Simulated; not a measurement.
# Y2Ge2Ti2, PBE: a self-consistent calculation at fixed positions

Program: an electronic-structure code (development build), plane waves with its own PAW datasets. The cell is strained, with displaced atoms. It was generated, and needn't be a real material.

## Input

Lengths are in Å, energies in eV and positions fractional. Keys for the starting density, mixing and convergence are left out.

```yaml
crystal:
  lattice:
    - [4.115749, -0.006817, 0.006365]
    - [-0.006817, 4.152699, -0.000458]
    - [0.011995, -0.000863, 7.759905]
  atoms:
    - { symbol: "Y", position: [0.246051, 0.231517, 0.686325] }
    - { symbol: "Y", position: [0.766214, 0.730276, 0.303214] }
    - { symbol: Ge, position: [0.220034, 0.296973, 0.259093] }
    - { symbol: Ge, position: [0.755458, 0.735406, 0.722588] }
    - { symbol: Ti, position: [0.730631, 0.27525, 0.993955] }
    - { symbol: Ti, position: [0.301096, 0.846104, 0.963583] }
kpoints:
  mp_grid: { grid: [5, 4, 3], shift: [0.5, 0.5, 0.5] }
magnetization:
  spin_polarized: false
scf:
  occupations: { method: cold, width: 0.0278 }
  lower_state_search: "off"
hamiltonian:
  pseudopotentials: { kind: paw }
  xc: pbe
basis:
  ecutwfc: 420
```

## Result

- Free energy: -21289.0040 eV per cell, -3548.1673 eV per atom (its zero depends on the PAW datasets)
- Energy extrapolated to zero smearing: -21289.0040 eV per cell
- Valence electrons: 74
- k-points at the start of the run: 30
- Spin: not polarised

Electrons near each atom are the smooth valence density's integral over a sphere (radii in Å: Y 1.40, Ge 1.40, Ti 1.40). The spheres may overlap, only waves up to 11 Å⁻¹ are summed, and the values aren't ionic charges.

| Atom | Electrons |
|---|---|
| Y 1 | 8.98 |
| Y 2 | 8.91 |
| Ge 3 | 13.07 |
| Ge 4 | 13.10 |
| Ti 5 | 10.86 |
| Ti 6 | 10.93 |

Long-wave Fourier components of the smooth valence density, as its integral over the cell times exp(-iG·r), in electrons:

| h k l | d, Å | Re | Im |
|---|---|---|---|
| 0 0 1 | 7.760 | 11.8 | 2.53 |
| 0 1 0 | 4.153 | -0.68 | -1.10 |
| 1 0 0 | 4.116 | -0.55 | 0.54 |
| 0 0 2 | 3.880 | -15.0 | 1.40 |
| 0 1 -1 | 3.662 | 13.9 | -7.10 |
| 0 1 1 | 3.661 | -6.48 | 2.24 |
| 1 0 1 | 3.641 | -11.8 | -3.05 |
| 1 0 -1 | 3.631 | 3.62 | 2.50 |
| 1 -1 0 | 2.928 | 14.3 | -2.27 |
| 1 1 0 | 2.918 | -17.9 | -6.22 |
| 0 1 -2 | 2.835 | 10.3 | -2.85 |
| 0 1 2 | 2.835 | 1.91 | -1.17 |
| 1 0 2 | 2.828 | -5.12 | 0.14 |
| 1 0 -2 | 2.819 | -5.56 | 1.66 |

This state isn't known to be the ground state.
